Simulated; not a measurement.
# Er2Pt4, PBE +U: a self-consistent calculation at fixed positions

Program: an electronic-structure code (development build), plane waves with its own PAW datasets. The cell matches entry 1524291 of the Crystallography Open Database, at 1.038 times its volume per atom.

## Input

Lengths are in Å, energies in eV and positions fractional. Keys for the starting density, mixing and convergence are left out.

```yaml
crystal:
  lattice:
    - [0.0, 3.83506897, 3.83506897]
    - [3.83506897, 0.0, 3.83506897]
    - [3.83506897, 3.83506897, 0.0]
  atoms:
    - { symbol: Er, position: [0.0, 0.0, 0.0], spin: 3.0 }
    - { symbol: Er, position: [0.25, 0.25, 0.25], spin: 3.0 }
    - { symbol: Pt, position: [0.625, 0.625, 0.625], spin: 0.0 }
    - { symbol: Pt, position: [0.125, 0.625, 0.625], spin: 0.0 }
    - { symbol: Pt, position: [0.625, 0.625, 0.125], spin: 0.0 }
    - { symbol: Pt, position: [0.625, 0.125, 0.625], spin: 0.0 }
kpoints:
  mp_grid: { grid: [4, 4, 4], shift: [0.0, 0.0, 0.0] }
magnetization:
  spin_polarized: true
scf:
  occupations: { method: methfessel_paxton, width: 0.022 }
hamiltonian:
  pseudopotentials: { kind: paw }
  xc: pbe
  hubbard:
    projectors: all-electron-ortho-atomic
    sites: [{ species: Er, l: f, u_eff: 5.88 }]
basis:
  ecutwfc: 420
```

## Result

- Free energy: -74271.5661 eV per cell, -12378.5943 eV per atom (its zero depends on the PAW datasets)
- Energy extrapolated to zero smearing: -74271.5659 eV per cell
- Valence electrons: 116
- k-points at the start of the run: 36 (the crystal's symmetry wasn't imposed)
- Spin: collinear
- Total spin moment of the cell: about 6.0 μB

Electrons near each atom are the smooth valence density's integral over a sphere (radii in Å: Er 1.40, Pt 1.40). The spheres may overlap, only waves up to 11 Å⁻¹ are summed, and the values aren't ionic charges. The spin moments are the program's own, from other spheres that don't overlap.

| Atom | Electrons | Spin moment, μB |
|---|---|---|
| Er 1 | 19.81 | 3.00 |
| Er 2 | 19.81 | 3.00 |
| Pt 3 | 17.10 | -0.01 |
| Pt 4 | 17.10 | -0.01 |
| Pt 5 | 17.10 | -0.02 |
| Pt 6 | 17.10 | -0.01 |

Long-wave Fourier components of the smooth valence density, as its integral over the cell times exp(-iG·r), in electrons:

| h k l | d, Å | Re | Im |
|---|---|---|---|
| 0 1 0 | 4.428 | -2.47 | 2.47 |
| 1 0 0 | 4.428 | -2.47 | 2.47 |
| 0 0 1 | 4.428 | -2.47 | 2.47 |
| 1 1 1 | 4.428 | -2.47 | -2.47 |
| 0 1 -1 | 2.712 | 26.6 | 0.00 |
| 1 0 -1 | 2.712 | 26.6 | 0.00 |
| 1 -1 0 | 2.712 | 26.6 | 0.00 |
| 1 2 1 | 2.712 | 26.6 | 0.00 |
| 2 1 1 | 2.712 | 26.6 | 0.00 |
| 1 1 2 | 2.712 | 26.6 | 0.00 |
| 0 2 1 | 2.313 | 23.1 | 23.1 |
| 1 1 -1 | 2.313 | 23.0 | -23.0 |
| 1 2 0 | 2.313 | 23.0 | 23.0 |
| 1 -1 1 | 2.313 | 23.0 | -23.0 |

This state isn't known to be the ground state. An open f shell has many self-consistent states, and a run often ends in a higher one.
